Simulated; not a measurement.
# Hg8I4O4, LDA: a self-consistent calculation at fixed positions

Program: an electronic-structure code (development build), plane waves with its own PAW datasets. The cell is a slab in vacuum. It was generated, and needn't be a real material.

## Input

Lengths are in Å, energies in eV and positions fractional. Keys for the starting density, mixing and convergence are left out.

```yaml
crystal:
  lattice:
    - [9.334418, 0.0, 0.0]
    - [-2.468514, -6.284284, 0.0]
    - [0.0, 0.0, 20.72053097]
  atoms:
    - { symbol: Hg, position: [0.911108, 0.790634, 0.43690156] }
    - { symbol: Hg, position: [0.195128, 0.926129, 0.41052494] }
    - { symbol: Hg, position: [0.2698, 0.301297, 0.57015157] }
    - { symbol: Hg, position: [0.006696, 0.174562, 0.59272477] }
    - { symbol: Hg, position: [0.542857, 0.361929, 0.43460876] }
    - { symbol: Hg, position: [0.55421, 0.86469, 0.41378221] }
    - { symbol: Hg, position: [0.654692, 0.725263, 0.5633042] }
    - { symbol: Hg, position: [0.624765, 0.199765, 0.59377094] }
    - { symbol: I, position: [0.269114, 0.469686, 0.39535965] }
    - { symbol: I, position: [0.836149, 0.253279, 0.44174964] }
    - { symbol: I, position: [0.918115, 0.63853, 0.60369025] }
    - { symbol: I, position: [0.365539, 0.851381, 0.55681235] }
    - { symbol: O, position: [0.679262, 0.693836, 0.45577799] }
    - { symbol: O, position: [0.440902, 0.067158, 0.39372193] }
    - { symbol: O, position: [0.509534, 0.395604, 0.55060342] }
    - { symbol: O, position: [0.766888, 0.024681, 0.60627807] }
kpoints:
  mp_grid: { grid: [2, 3, 1], shift: [0.0, 0.0, 0.0] }
magnetization:
  spin_polarized: false
scf:
  occupations: { method: fermi_dirac }
hamiltonian:
  pseudopotentials: { kind: paw }
  xc: lda
basis:
  ecutwfc: 420
efield:
  axis: 3
  dipole_correction: true
```

## Result

- Free energy: -139815.9240 eV per cell, -8738.4953 eV per atom (its zero depends on the PAW datasets)
- Energy extrapolated to zero smearing: -139815.9231 eV per cell
- Valence electrons: 252
- k-points at the start of the run: 4
- Spin: not polarised

Electrons near each atom are the smooth valence density's integral over a sphere (radii in Å: Hg 1.40, I 1.40, O 0.95). The spheres may overlap, only waves up to 11 Å⁻¹ are summed, and the values aren't ionic charges.

| Atom | Electrons |
|---|---|
| Hg 1 | 18.66 |
| Hg 2 | 18.59 |
| Hg 3 | 18.74 |
| Hg 4 | 18.75 |
| Hg 5 | 18.64 |
| Hg 6 | 18.67 |
| Hg 7 | 18.68 |
| Hg 8 | 18.61 |
| I 9 | 15.06 |
| I 10 | 15.07 |
| I 11 | 15.07 |
| I 12 | 15.09 |
| O 13 | 5.62 |
| O 14 | 5.59 |
| O 15 | 5.56 |
| O 16 | 5.58 |

Long-wave Fourier components of the smooth valence density, as its integral over the cell times exp(-iG·r), in electrons:

| h k l | d, Å | Re | Im |
|---|---|---|---|
| 0 0 1 | 20.721 | -218 | 1.70 |
| 0 0 2 | 10.360 | 129 | -2.01 |
| 1 0 0 | 8.688 | -24.4 | 15.9 |
| 1 0 1 | 8.012 | 8.89 | -5.25 |
| 1 0 -1 | 8.012 | 37.2 | -25.5 |
| 0 0 3 | 6.907 | -19.0 | 0.38 |
| 1 0 2 | 6.657 | -0.90 | 0.30 |
| 1 0 -2 | 6.657 | -37.3 | 27.1 |
| 1 -1 0 | 6.302 | 17.5 | -4.19 |
| 0 1 0 | 6.284 | 14.4 | -2.74 |
| 1 -1 1 | 6.030 | -22.7 | 7.66 |
| 1 -1 -1 | 6.030 | -11.9 | 1.07 |
| 0 1 1 | 6.014 | 2.14 | -0.55 |
| 0 1 -1 | 6.014 | -25.6 | 3.05 |

This state isn't known to be the ground state.
